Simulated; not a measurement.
# PbCrO3, a composed functional: a self-consistent calculation at fixed positions

Program: an electronic-structure code (development build), plane waves with its own PAW datasets. The cell is a known structure type with other elements put in, at an estimated volume. It was generated, and needn't be a real material.

## Input

Lengths are in Å, energies in eV and positions fractional. Keys for the starting density, mixing and convergence are left out.

```yaml
crystal:
  lattice:
    - [3.92976968, 0.0, 0.0]
    - [0.0, 3.92976968, 0.0]
    - [0.0, 0.0, 3.92976968]
  atoms:
    - { symbol: Pb, position: [0.0, 0.0, 0.0] }
    - { symbol: Cr, position: [0.5, 0.5, 0.5], spin: 3.0 }
    - { symbol: O, position: [0.5, 0.5, 0.0] }
    - { symbol: O, position: [0.5, 0.0, 0.5] }
    - { symbol: O, position: [0.0, 0.5, 0.5] }
kpoints:
  mp_grid: { grid: [3, 3, 3], shift: [0, 0, 0] }
magnetization:
  spin_polarized: true
scf:
  occupations: { method: fermi_dirac }
hamiltonian:
  pseudopotentials: { kind: paw }
  xc: { exchange: pbe, correlation: pbe, exx: { coeff: 0.195 } }
basis:
  ecutwfc: 420
```

## Result

The hybrid ran on the mesh above. Its free energy and density were then corrected to a 5×5×5 mesh, by adding the change that a PBE run showed between the two meshes.

- Free energy: -16985.5192 eV per cell, -3397.1038 eV per atom (its zero depends on the PAW datasets)
- Valence electrons: 46
- Spin: collinear
- Total spin moment of the cell: about 2.0 μB

Electrons near each atom are the smooth valence density's integral over a sphere (radii in Å: Pb 1.40, Cr 1.40, O 0.95). The spheres may overlap, only waves up to 11 Å⁻¹ are summed, and the values aren't ionic charges. The spin moments are the program's own, from other spheres that don't overlap.

| Atom | Electrons | Spin moment, μB |
|---|---|---|
| Pb 1 | 11.73 | -0.02 |
| Cr 2 | 14.07 | 1.82 |
| O 3 | 5.67 | -0.04 |
| O 4 | 5.67 | -0.04 |
| O 5 | 5.67 | -0.04 |

Long-wave Fourier components of the smooth valence density, as its integral over the cell times exp(-iG·r), in electrons:

| h k l | d, Å | Re | Im |
|---|---|---|---|
| 0 0 1 | 3.930 | -6.40 | 0.00 |
| 0 1 0 | 3.930 | -6.40 | 0.00 |
| 1 0 0 | 3.930 | -6.41 | 0.00 |
| 0 1 1 | 2.779 | 11.3 | 0.00 |
| 0 1 -1 | 2.779 | 11.2 | 0.00 |
| 1 0 1 | 2.779 | 11.3 | 0.00 |
| 1 0 -1 | 2.779 | 11.2 | 0.00 |
| 1 1 0 | 2.779 | 11.3 | 0.00 |
| 1 -1 0 | 2.779 | 11.2 | 0.00 |
| 1 1 1 | 2.269 | 8.53 | 0.00 |
| 1 1 -1 | 2.269 | 8.52 | 0.00 |
| 1 -1 1 | 2.269 | 8.52 | 0.00 |
| 1 -1 -1 | 2.269 | 8.52 | 0.00 |
| 0 0 2 | 1.965 | 19.4 | 0.00 |

This state isn't known to be the ground state.
